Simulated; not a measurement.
# Ir3SiO, PBE: a self-consistent calculation at fixed positions

Program: an electronic-structure code (development build), plane waves with its own PAW datasets. The cell is a known structure type with other elements put in, then strained and with its atoms displaced. It was generated, and needn't be a real material.

## Input

Lengths are in Å, energies in eV and positions fractional. Keys for the starting density, mixing and convergence are left out.

```yaml
crystal:
  lattice:
    - [4.24433, -0.004234, -0.001753]
    - [-0.004234, 4.228887, -0.006927]
    - [-0.001753, -0.006927, 4.224473]
  atoms:
    - { symbol: Ir, position: [0.455794, 0.983499, 0.007264] }
    - { symbol: Ir, position: [0.006555, 0.483896, 0.019996] }
    - { symbol: Ir, position: [0.010141, 0.987853, 0.499653] }
    - { symbol: Si, position: [0.487529, 0.479335, 0.499172] }
    - { symbol: O, position: [0.018957, 0.99019, 0.035632] }
kpoints:
  mp_grid: { grid: [4, 4, 4], shift: [0.0, 0.5, 0.0] }
magnetization:
  spin_polarized: false
scf:
  occupations: { method: fermi_dirac }
  lower_state_search: "off"
hamiltonian:
  pseudopotentials: { kind: paw }
  xc: pbe
basis:
  ecutwfc: 420
```

## Result

- Free energy: -37001.6314 eV per cell, -7400.3263 eV per atom (its zero depends on the PAW datasets)
- Energy extrapolated to zero smearing: -37001.5135 eV per cell
- Valence electrons: 61
- k-points at the start of the run: 32
- Spin: not polarised

Electrons near each atom are the smooth valence density's integral over a sphere (radii in Å: Ir 1.40, Si 1.40, O 0.95). The spheres may overlap, only waves up to 11 Å⁻¹ are summed, and the values aren't ionic charges.

| Atom | Electrons |
|---|---|
| Ir 1 | 16.08 |
| Ir 2 | 15.87 |
| Ir 3 | 15.94 |
| Si 4 | 2.88 |
| O 5 | 5.89 |

Long-wave Fourier components of the smooth valence density, as its integral over the cell times exp(-iG·r), in electrons:

| h k l | d, Å | Re | Im |
|---|---|---|---|
| 1 0 0 | 4.244 | 16.1 | -5.62 |
| 0 1 0 | 4.229 | 15.6 | 1.04 |
| 0 0 1 | 4.224 | 15.4 | -3.32 |
| 1 -1 0 | 2.999 | -4.74 | -2.52 |
| 1 0 -1 | 2.995 | -4.33 | -1.17 |
| 0 1 -1 | 2.994 | -4.86 | -0.19 |
| 1 0 1 | 2.993 | -4.91 | -4.69 |
| 1 1 0 | 2.993 | -4.12 | -4.24 |
| 0 1 1 | 2.984 | -4.89 | -0.52 |
| 1 -1 1 | 2.447 | -20.1 | 0.68 |
| 1 1 -1 | 2.445 | -19.4 | -4.25 |
| 1 -1 -1 | 2.443 | -19.9 | -0.30 |
| 1 1 1 | 2.439 | -19.7 | -3.30 |
| 2 0 0 | 2.122 | 21.1 | 1.43 |

This state isn't known to be the ground state.
